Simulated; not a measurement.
# RbH, r2SCAN: a self-consistent calculation at fixed positions

Program: an electronic-structure code (development build), plane waves with its own PAW datasets. The cell is a known structure type with other elements put in, at an estimated volume. It was generated, and needn't be a real material.

## Input

Lengths are in Å, energies in eV and positions fractional. Keys for the starting density, mixing and convergence are left out.

```yaml
crystal:
  lattice:
    - [3.716635, 0.0, 0.0]
    - [0.0, 3.716635, 0.0]
    - [0.0, 0.0, 3.716635]
  atoms:
    - { symbol: Rb, position: [0.0, 0.0, 0.0] }
    - { symbol: H, position: [0.5, 0.5, 0.5] }
kpoints:
  mp_grid: { grid: [5, 5, 5], shift: [0.0, 0.0, 0.0] }
magnetization:
  spin_polarized: false
scf:
  occupations: { method: fermi_dirac }
  lower_state_search: "off"
hamiltonian:
  pseudopotentials: { kind: paw }
  xc: r2scan
basis:
  ecutwfc: 500
```

## Result

- Free energy: -3294.3551 eV per cell, -1647.1776 eV per atom (its zero depends on the PAW datasets)
- Energy extrapolated to zero smearing: -3294.3551 eV per cell
- Valence electrons: 10
- k-points at the start of the run: 10
- Spin: not polarised

Electrons near each atom are the smooth valence density's integral over a sphere (radii in Å: Rb 1.40, H 0.66). The spheres may overlap, only waves up to 11 Å⁻¹ are summed, and the values aren't ionic charges.

| Atom | Electrons |
|---|---|
| Rb 1 | 7.45 |
| H 2 | 0.59 |

Long-wave Fourier components of the smooth valence density, as the integral over the cell of the density times exp(-iG·r), in electrons:

| h k l | d, Å | Re | Im |
|---|---|---|---|
| 0 0 1 | 3.717 | 4.23 | 0.00 |
| 0 1 0 | 3.717 | 4.23 | 0.00 |
| 1 0 0 | 3.717 | 4.23 | 0.00 |
| 0 1 1 | 2.628 | 4.14 | 0.00 |
| 0 1 -1 | 2.628 | 4.14 | 0.00 |
| 1 0 1 | 2.628 | 4.14 | 0.00 |
| 1 0 -1 | 2.628 | 4.14 | 0.00 |
| 1 1 0 | 2.628 | 4.14 | 0.00 |
| 1 -1 0 | 2.628 | 4.14 | 0.00 |
| 1 1 1 | 2.146 | 1.79 | 0.00 |
| 1 1 -1 | 2.146 | 1.79 | 0.00 |
| 1 -1 1 | 2.146 | 1.79 | 0.00 |
| 1 -1 -1 | 2.146 | 1.79 | 0.00 |
| 0 0 2 | 1.858 | 1.78 | 0.00 |

This state isn't known to be the ground state.
